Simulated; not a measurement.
# VIr, PBEsol with spin-orbit coupling: a self-consistent calculation at fixed positions

Program: an electronic-structure code (development build), plane waves with its own PAW datasets. The cell is a known structure type with other elements put in, at an estimated volume. It was generated, and needn't be a real material.

## Input

Lengths are in Å, energies in eV and positions fractional. Keys for the starting density, mixing and convergence are left out.

```yaml
crystal:
  lattice:
    - [2.994286, 0.0, 0.0]
    - [0.0, 2.994286, 0.0]
    - [0.0, 0.0, 2.994286]
  atoms:
    - { symbol: V, position: [0.5, 0.5, 0.5] }
    - { symbol: Ir, position: [0.0, 0.0, 0.0] }
kpoints:
  mp_grid: { grid: [6, 6, 6], shift: [0.0, 0.0, 0.0] }
magnetization:
  noncollinear: true
  spin_orbit: true
scf:
  occupations: { method: fermi_dirac }
hamiltonian:
  pseudopotentials: { kind: paw_fr }
  xc: pbesol
basis:
  ecutwfc: 420
```

## Result

- Free energy: -14716.0974 eV per cell, -7358.0487 eV per atom (its zero depends on the PAW datasets)
- Energy extrapolated to zero smearing: -14716.0326 eV per cell
- Valence electrons: 30
- k-points at the start of the run: 20
- Spin: spinor wavefunctions, with every site's spin moment under 0.01 μB

Electrons near each atom are the smooth valence density's integral over a sphere (radii in Å: V 1.40, Ir 1.40). The spheres may overlap, only waves up to 11 Å⁻¹ are summed, and the values aren't ionic charges.

| Atom | Electrons |
|---|---|
| V 1 | 12.70 |
| Ir 2 | 16.23 |

Long-wave Fourier components of the smooth valence density, as the integral over the cell of the density times exp(-iG·r), in electrons:

| h k l | d, Å | Re | Im |
|---|---|---|---|
| 0 0 1 | 2.994 | 1.57 | 0.00 |
| 0 1 0 | 2.994 | 1.57 | 0.00 |
| 1 0 0 | 2.994 | 1.57 | 0.00 |
| 0 1 1 | 2.117 | 12.3 | 0.00 |
| 0 1 -1 | 2.117 | 12.3 | 0.00 |
| 1 0 1 | 2.117 | 12.3 | 0.00 |
| 1 0 -1 | 2.117 | 12.3 | 0.00 |
| 1 1 0 | 2.117 | 12.3 | 0.00 |
| 1 -1 0 | 2.117 | 12.3 | 0.00 |
| 1 1 1 | 1.729 | -0.52 | 0.00 |
| 1 1 -1 | 1.729 | -0.52 | 0.00 |
| 1 -1 1 | 1.729 | -0.52 | 0.00 |
| 1 -1 -1 | 1.729 | -0.52 | 0.00 |
| 0 0 2 | 1.497 | 6.53 | 0.00 |

This state isn't known to be the ground state.
